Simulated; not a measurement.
# S2, a composed functional: a self-consistent calculation at fixed positions

Program: an electronic-structure code (development build), plane waves with its own PAW datasets. The system is an isolated atom, molecule or cluster in a periodic box.

## Input

Lengths are in Å, energies in eV and positions fractional. Keys for the starting density, mixing and convergence are left out.

```yaml
crystal:
  lattice:
    - [11.616506, 0.0, 0.0]
    - [0.0, 12.355601, 0.0]
    - [0.0, 0.0, 11.633007]
  atoms:
    - { symbol: S, position: [0.518808, 0.999581, 0.684652] }
    - { symbol: S, position: [0.659096, 0.887469, 0.574833] }
kpoints:
  mp_grid: { grid: [1, 1, 1], shift: [0.0, 0.0, 0.0] }
magnetization:
  spin_polarized: false
scf:
  occupations: { method: fermi_dirac }
  lower_state_search: "off"
hamiltonian:
  pseudopotentials: { kind: paw }
  xc:
    exchange: { pbe: { weight: 1.0, kappa: 1.07, mu: 0.1716 } }
    correlation: pbe
basis:
  ecutwfc: 420
```

## Result

- Free energy: -1783.6202 eV per cell, -891.8101 eV per atom (its zero depends on the PAW datasets)
- Energy extrapolated to zero smearing: -1783.4816 eV per cell
- Valence electrons: 12
- k-points at the start of the run: 1
- Spin: not polarised

Electrons near each atom are the smooth valence density's integral over a sphere (radii in Å: S 1.32). The spheres may overlap, only waves up to 11 Å⁻¹ are summed, and the values aren't ionic charges.

| Atom | Electrons |
|---|---|
| S 1 | 4.77 |
| S 2 | 4.77 |

Long-wave Fourier components of the smooth valence density, as its integral over the cell times exp(-iG·r), in electrons:

| h k l | d, Å | Re | Im |
|---|---|---|---|
| 0 1 0 | 12.356 | 10.0 | 3.71 |
| 0 0 1 | 11.633 | -7.29 | 7.74 |
| 1 0 0 | 11.617 | -8.67 | 5.43 |
| 0 1 1 | 8.470 | -7.41 | 3.67 |
| 0 1 -1 | 8.470 | -4.16 | -9.82 |
| 1 1 0 | 8.463 | -10.4 | 2.15 |
| 1 -1 0 | 8.463 | -4.64 | 6.02 |
| 1 0 1 | 8.220 | 2.06 | -10.3 |
| 1 0 -1 | 8.220 | 7.35 | 1.93 |
| 1 1 1 | 6.844 | 5.09 | -8.27 |
| 1 1 -1 | 6.844 | 7.48 | 5.24 |
| 1 -1 1 | 6.844 | -1.43 | -8.96 |
| 1 -1 -1 | 6.844 | 4.35 | -0.43 |
| 0 2 0 | 6.178 | 5.63 | 4.83 |

This state isn't known to be the ground state.
